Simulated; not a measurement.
# SmCo5, PBE +U: a self-consistent calculation at fixed positions

Program: an electronic-structure code (development build), plane waves with its own PAW datasets. The cell is strained, with displaced atoms. It was generated, and needn't be a real material.

## Input

Lengths are in Å, energies in eV and positions fractional. Keys for the starting density, mixing and convergence are left out.

```yaml
crystal:
  lattice:
    - [5.085376, 0.071915, 0.064769]
    - [-2.480408, 4.35635, -0.087221]
    - [0.051328, -0.05018, 3.930417]
  atoms:
    - { symbol: Sm, position: [0.978597, 0.959069, 0.016635], spin: 5.0 }
    - { symbol: Co, position: [0.288623, 0.658066, 0.054522], spin: 3.0 }
    - { symbol: Co, position: [0.677501, 0.32725, 0.999018], spin: 3.0 }
    - { symbol: Co, position: [0.563781, 0.018192, 0.467573], spin: 3.0 }
    - { symbol: Co, position: [0.519833, 0.506177, 0.505521], spin: 3.0 }
    - { symbol: Co, position: [0.019121, 0.544879, 0.480059], spin: 3.0 }
kpoints:
  mp_grid: { grid: [4, 4, 5], shift: [0.5, 0.0, 0.0] }
magnetization:
  spin_polarized: true
scf:
  occupations: { method: gaussian, width: 0.0102 }
hamiltonian:
  pseudopotentials: { kind: paw }
  xc: pbe
  hubbard:
    projectors: all-electron-ortho-atomic
    sites:
      - { species: Co, l: d, u_eff: 3.04 }
      - { species: Sm, l: f, u_eff: 2.38 }
basis:
  ecutwfc: 420
```

## Result

- Free energy: -33864.1565 eV per cell, -5644.0261 eV per atom (its zero depends on the PAW datasets)
- Energy extrapolated to zero smearing: -33864.1564 eV per cell
- Valence electrons: 101
- k-points at the start of the run: 40
- Spin: collinear
- Total spin moment of the cell: about 2.7 μB

Electrons near each atom are the smooth valence density's integral over a sphere (radii in Å: Sm 1.40, Co 1.39). The spheres may overlap, only waves up to 11 Å⁻¹ are summed, and the values aren't ionic charges. The spin moments are the program's own, from other spheres that don't overlap.

| Atom | Electrons | Spin moment, μB |
|---|---|---|
| Sm 1 | 13.87 | -5.49 |
| Co 2 | 17.02 | 1.70 |
| Co 3 | 16.81 | 1.80 |
| Co 4 | 16.78 | 1.83 |
| Co 5 | 16.70 | 1.83 |
| Co 6 | 17.11 | 1.69 |

Long-wave Fourier components of the smooth valence density, as its integral over the cell times exp(-iG·r), in electrons:

| h k l | d, Å | Re | Im |
|---|---|---|---|
| 1 0 0 | 4.455 | -11.8 | 6.29 |
| 0 1 0 | 4.390 | -17.7 | 5.29 |
| 1 -1 0 | 4.345 | -20.9 | -2.03 |
| 0 0 1 | 3.929 | -3.73 | -9.98 |
| 1 -1 1 | 2.966 | 8.21 | 3.46 |
| 0 1 -1 | 2.966 | 4.32 | -1.52 |
| 1 0 1 | 2.961 | 8.24 | -3.50 |
| 1 0 -1 | 2.932 | 14.7 | -4.36 |
| 0 1 1 | 2.891 | 12.0 | -1.61 |
| 1 -1 -1 | 2.864 | 0.93 | -9.09 |
| 1 1 0 | 2.568 | 20.0 | 14.5 |
| 2 -1 0 | 2.541 | 14.7 | -1.62 |
| 1 -2 0 | 2.505 | 16.7 | 4.98 |
| 2 0 0 | 2.227 | 17.7 | -14.4 |

This state isn't known to be the ground state. An open f shell has many self-consistent states, and a run often ends in a higher one.
